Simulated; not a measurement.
# Pt8Eu2Si2, r2SCAN: a self-consistent calculation at fixed positions

Program: an electronic-structure code (development build), plane waves with its own PAW datasets. The cell is a known structure type with other elements put in, at an estimated volume. It was generated, and needn't be a real material.

## Input

Lengths are in Å, energies in eV and positions fractional. Keys for the starting density, mixing and convergence are left out.

```yaml
crystal:
  lattice:
    - [2.904592, 5.030895, 0.0]
    - [-2.904592, 5.030895, 0.0]
    - [0.0, 0.0, 7.694864]
  atoms:
    - { symbol: Pt, position: [0.5, 0.5, 0.30512] }
    - { symbol: Pt, position: [0.5, 0.0, 0.30512] }
    - { symbol: Pt, position: [0.0, 0.5, 0.30512] }
    - { symbol: Pt, position: [0.0, 0.5, 0.69488] }
    - { symbol: Pt, position: [0.5, 0.0, 0.69488] }
    - { symbol: Pt, position: [0.5, 0.5, 0.69488] }
    - { symbol: Eu, position: [0.0, 0.0, 0.5] }
    - { symbol: Pt, position: [0.3333, 0.3334, 0.0] }
    - { symbol: Pt, position: [0.6666, 0.6667, 0.0] }
    - { symbol: Eu, position: [0.0, 0.0, 0.0] }
    - { symbol: Si, position: [0.3333, 0.3334, 0.5] }
    - { symbol: Si, position: [0.6666, 0.6667, 0.5] }
kpoints:
  mp_grid: { grid: [4, 4, 3], shift: [0.0, 0.0, 0.0] }
magnetization:
  spin_polarized: false
scf:
  occupations: { method: cold, width: 0.1279 }
hamiltonian:
  pseudopotentials: { kind: paw }
  xc: r2scan
basis:
  ecutwfc: 500
```

## Result

- Free energy: -119126.4272 eV per cell, -9927.2023 eV per atom (its zero depends on the PAW datasets)
- Energy extrapolated to zero smearing: -119126.4092 eV per cell
- Valence electrons: 186
- k-points at the start of the run: 26 (the crystal's symmetry wasn't imposed)
- Spin: not polarised

Electrons near each atom are the smooth valence density's integral over a sphere (radii in Å: Pt 1.40, Eu 1.40, Si 1.40). The spheres may overlap, only waves up to 11 Å⁻¹ are summed, and the values aren't ionic charges.

| Atom | Electrons |
|---|---|
| Pt 1 | 17.26 |
| Pt 2 | 17.26 |
| Pt 3 | 17.27 |
| Pt 4 | 17.27 |
| Pt 5 | 17.26 |
| Pt 6 | 17.26 |
| Eu 7 | 14.67 |
| Pt 8 | 16.85 |
| Pt 9 | 16.85 |
| Eu 10 | 14.53 |
| Si 11 | 5.21 |
| Si 12 | 5.21 |

Long-wave Fourier components of the smooth valence density, as its integral over the cell times exp(-iG·r), in electrons:

| h k l | d, Å | Re | Im |
|---|---|---|---|
| 0 0 1 | 7.695 | -7.13 | 0.00 |
| 0 1 0 | 5.031 | -20.8 | 0.01 |
| 1 0 0 | 5.031 | -20.8 | -0.01 |
| 1 1 0 | 5.031 | -20.8 | 0.00 |
| 0 1 1 | 4.211 | -2.41 | 0.00 |
| 0 1 -1 | 4.211 | -2.41 | 0.00 |
| 1 0 1 | 4.211 | -2.41 | 0.00 |
| 1 0 -1 | 4.211 | -2.41 | 0.00 |
| 1 1 1 | 4.211 | -2.41 | 0.00 |
| 1 1 -1 | 4.211 | -2.40 | 0.00 |
| 0 0 2 | 3.847 | -7.02 | 0.00 |
| 0 1 2 | 3.056 | 24.2 | 0.00 |
| 0 1 -2 | 3.056 | 24.2 | 0.00 |
| 1 0 2 | 3.056 | 24.2 | 0.00 |

This state isn't known to be the ground state.
